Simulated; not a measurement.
# Nb4Se8Ga, a composed functional: a self-consistent calculation at fixed positions

Program: an electronic-structure code (development build), plane waves with its own PAW datasets. The cell is disordered. It was generated, and needn't be a real material.

## Input

Lengths are in Å, energies in eV and positions fractional. Keys for the starting density, mixing and convergence are left out.

```yaml
crystal:
  lattice:
    - [6.358949, 0.028731, 0.037754]
    - [-1.134047, 6.959276, 0.945479]
    - [0.236386, -1.180702, 6.893835]
  atoms:
    - { symbol: Nb, position: [0.324361, 0.528957, 0.162442] }
    - { symbol: Nb, position: [0.148244, 0.800754, 0.501864] }
    - { symbol: Nb, position: [0.591912, 0.214158, 0.476855] }
    - { symbol: Nb, position: [0.899665, 0.074489, 0.784598] }
    - { symbol: Se, position: [0.078504, 0.50521, 0.808015] }
    - { symbol: Se, position: [0.737989, 0.677804, 0.906138] }
    - { symbol: Se, position: [0.241183, 0.865801, 0.913412] }
    - { symbol: Se, position: [0.350416, 0.248024, 0.841692] }
    - { symbol: Se, position: [0.066908, 0.319529, 0.466003] }
    - { symbol: Se, position: [0.4916, 0.592865, 0.603198] }
    - { symbol: Se, position: [0.567353, 0.070206, 0.085267] }
    - { symbol: Se, position: [0.975456, 0.991746, 0.186746] }
    - { symbol: Ga, position: [0.766738, 0.638741, 0.287044] }
kpoints:
  mp_grid: { grid: [3, 3, 3], shift: [0.5, 0.0, 0.0] }
magnetization:
  spin_polarized: false
scf:
  occupations: { method: fermi_dirac }
  lower_state_search: "off"
hamiltonian:
  pseudopotentials: { kind: paw }
  xc: { exchange: { rpbe: 0.48, b88: 0.52 }, correlation: pbe }
basis:
  ecutwfc: 420
```

## Result

- Free energy: -65858.9311 eV per cell, -5066.0716 eV per atom (its zero depends on the PAW datasets)
- Energy extrapolated to zero smearing: -65858.6729 eV per cell
- Valence electrons: 193
- k-points at the start of the run: 14
- Spin: not polarised

Electrons near each atom are the smooth valence density's integral over a sphere (radii in Å: Nb 1.40, Se 1.40, Ga 1.40). The spheres may overlap, only waves up to 11 Å⁻¹ are summed, and the values aren't ionic charges.

| Atom | Electrons |
|---|---|
| Nb 1 | 10.91 |
| Nb 2 | 10.92 |
| Nb 3 | 10.87 |
| Nb 4 | 10.94 |
| Se 5 | 14.95 |
| Se 6 | 14.90 |
| Se 7 | 14.95 |
| Se 8 | 14.93 |
| Se 9 | 14.86 |
| Se 10 | 14.87 |
| Se 11 | 14.88 |
| Se 12 | 14.86 |
| Ga 13 | 11.80 |

Long-wave Fourier components of the smooth valence density, as its integral over the cell times exp(-iG·r), in electrons:

| h k l | d, Å | Re | Im |
|---|---|---|---|
| 0 1 0 | 7.025 | -4.33 | 5.10 |
| 0 0 1 | 6.989 | 13.4 | 14.8 |
| 1 0 0 | 6.280 | 6.26 | -11.4 |
| 1 -1 0 | 5.084 | 14.6 | 1.47 |
| 0 1 -1 | 5.041 | 19.7 | 23.2 |
| 0 1 1 | 4.873 | 23.8 | -1.02 |
| 1 0 1 | 4.750 | 11.4 | -1.35 |
| 1 0 -1 | 4.596 | -22.5 | 0.85 |
| 1 1 0 | 4.362 | 0.51 | 11.2 |
| 1 -1 1 | 4.216 | 0.57 | -14.3 |
| 1 -1 -1 | 4.014 | 2.28 | -7.40 |
| 1 1 1 | 3.704 | -11.0 | 4.53 |
| 1 1 -1 | 3.697 | -20.2 | 17.1 |
| 0 2 0 | 3.513 | 4.52 | -25.8 |

This state isn't known to be the ground state.
